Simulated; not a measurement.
# Bi2Gd2O2, PBE0: a self-consistent calculation at fixed positions

Program: an electronic-structure code (development build), plane waves with its own PAW datasets. The cell is a known structure type with other elements put in, at an estimated volume. It was generated, and needn't be a real material.

## Input

Lengths are in Å, energies in eV and positions fractional. Keys for the starting density, mixing and convergence are left out.

```yaml
crystal:
  lattice:
    - [4.139929, 0.0, 0.0]
    - [0.0, 4.139929, 0.0]
    - [0.0, 0.0, 6.943239]
  atoms:
    - { symbol: Bi, position: [0.25, 0.25, 0.6299] }
    - { symbol: Bi, position: [0.75, 0.75, 0.3701] }
    - { symbol: Gd, position: [0.25, 0.25, 0.17482], spin: 7.0 }
    - { symbol: Gd, position: [0.75, 0.75, 0.82518], spin: -7.0 }
    - { symbol: O, position: [0.25, 0.75, 0.0] }
    - { symbol: O, position: [0.75, 0.25, 0.0] }
kpoints:
  mp_grid: { grid: [4, 4, 3], shift: [0, 0, 0] }
magnetization:
  spin_polarized: true
scf:
  occupations: { method: methfessel_paxton, width: 0.0952 }
hamiltonian:
  pseudopotentials: { kind: paw }
  xc: pbe0
basis:
  ecutwfc: 420
```

## Result

- Free energy: -44601.0203 eV per cell, -7433.5034 eV per atom (its zero depends on the PAW datasets)
- Energy extrapolated to zero smearing: -44601.0197 eV per cell
- Valence electrons: 78
- k-points at the start of the run: 12
- Spin: collinear
- Total spin moment of the cell: about 0.1 μB

Electrons near each atom are the smooth valence density's integral over a sphere (radii in Å: Bi 1.40, Gd 1.40, O 0.95). The spheres may overlap, only waves up to 11 Å⁻¹ are summed, and the values aren't ionic charges. The spin moments are the program's own, from other spheres that don't overlap.

| Atom | Electrons | Spin moment, μB |
|---|---|---|
| Bi 1 | 12.94 | 0.04 |
| Bi 2 | 12.94 | -0.01 |
| Gd 3 | 15.70 | 6.92 |
| Gd 4 | 15.70 | -6.92 |
| O 5 | 5.68 | 0.00 |
| O 6 | 5.68 | 0.00 |

Long-wave Fourier components of the smooth valence density, as its integral over the cell times exp(-iG·r), in electrons:

| h k l | d, Å | Re | Im |
|---|---|---|---|
| 0 0 1 | 6.943 | 7.97 | 0.00 |
| 0 1 1 | 3.556 | -7.53 | 0.00 |
| 0 1 -1 | 3.556 | 7.53 | 0.00 |
| 1 0 1 | 3.556 | -7.53 | 0.00 |
| 1 0 -1 | 3.556 | 7.53 | 0.00 |
| 0 0 2 | 3.472 | -4.71 | 0.01 |
| 1 1 0 | 2.927 | -26.7 | 0.00 |
| 1 -1 0 | 2.927 | 26.7 | 0.00 |
| 1 1 1 | 2.697 | 9.42 | 0.00 |
| 1 1 -1 | 2.697 | 9.42 | 0.00 |
| 1 -1 1 | 2.697 | -9.42 | 0.00 |
| 1 -1 -1 | 2.697 | -9.42 | 0.00 |
| 0 1 2 | 2.660 | -28.7 | 0.00 |
| 0 1 -2 | 2.660 | 28.7 | 0.00 |

This state isn't known to be the ground state.
